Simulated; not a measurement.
# Sb4Ru4, r2SCAN: a self-consistent calculation at fixed positions

Program: an electronic-structure code (development build), plane waves with its own PAW datasets. The cell is a known structure type with other elements put in, then strained and with its atoms displaced. It was generated, and needn't be a real material.

## Input

Lengths are in Å, energies in eV and positions fractional. Keys for the starting density, mixing and convergence are left out.

```yaml
crystal:
  lattice:
    - [5.416517, -0.044298, 0.056927]
    - [-0.044298, 5.47535, 0.030904]
    - [0.056927, 0.030904, 5.46099]
  atoms:
    - { symbol: Sb, position: [0.880165, 0.82671, 0.813484] }
    - { symbol: Sb, position: [0.646585, 0.145067, 0.356912] }
    - { symbol: Sb, position: [0.373478, 0.650243, 0.196036] }
    - { symbol: Sb, position: [0.162789, 0.357688, 0.648701] }
    - { symbol: Ru, position: [0.143754, 0.121379, 0.134099] }
    - { symbol: Ru, position: [0.348963, 0.875315, 0.629061] }
    - { symbol: Ru, position: [0.643056, 0.353108, 0.851224] }
    - { symbol: Ru, position: [0.847906, 0.656017, 0.335836] }
kpoints:
  mp_grid: { grid: [4, 4, 4], shift: [0.5, 0.5, 0.0] }
magnetization:
  spin_polarized: false
scf:
  occupations: { method: fermi_dirac, width: 0.0111 }
  lower_state_search: "off"
hamiltonian:
  pseudopotentials: { kind: paw }
  xc: r2scan
basis:
  ecutwfc: 500
```

## Result

- Free energy: -49556.1861 eV per cell, -6194.5233 eV per atom (its zero depends on the PAW datasets)
- Energy extrapolated to zero smearing: -49556.1849 eV per cell
- Valence electrons: 124
- k-points at the start of the run: 32
- Spin: not polarised

Electrons near each atom are the smooth valence density's integral over a sphere (radii in Å: Sb 1.40, Ru 1.40). The spheres may overlap, only waves up to 11 Å⁻¹ are summed, and the values aren't ionic charges.

| Atom | Electrons |
|---|---|
| Sb 1 | 13.09 |
| Sb 2 | 13.11 |
| Sb 3 | 13.12 |
| Sb 4 | 13.07 |
| Ru 5 | 14.87 |
| Ru 6 | 15.08 |
| Ru 7 | 14.87 |
| Ru 8 | 14.99 |

Long-wave Fourier components of the smooth valence density, as its integral over the cell times exp(-iG·r), in electrons:

| h k l | d, Å | Re | Im |
|---|---|---|---|
| 0 1 0 | 5.474 | 2.04 | 2.24 |
| 0 0 1 | 5.460 | -5.36 | -1.03 |
| 1 0 0 | 5.415 | -0.80 | -1.06 |
| 0 1 1 | 3.888 | 2.20 | -5.51 |
| 1 0 1 | 3.886 | 3.93 | 2.90 |
| 1 -1 0 | 3.882 | 2.56 | -8.91 |
| 0 1 -1 | 3.844 | -4.57 | -4.60 |
| 1 1 0 | 3.819 | 0.64 | -2.48 |
| 1 0 -1 | 3.805 | 1.99 | -0.10 |
| 1 -1 1 | 3.174 | 21.4 | -4.80 |
| 1 1 1 | 3.163 | 11.7 | -4.35 |
| 1 -1 -1 | 3.154 | 12.5 | -3.44 |
| 1 1 -1 | 3.096 | 18.8 | -1.61 |
| 0 2 0 | 2.737 | -16.3 | -0.63 |

This state isn't known to be the ground state.
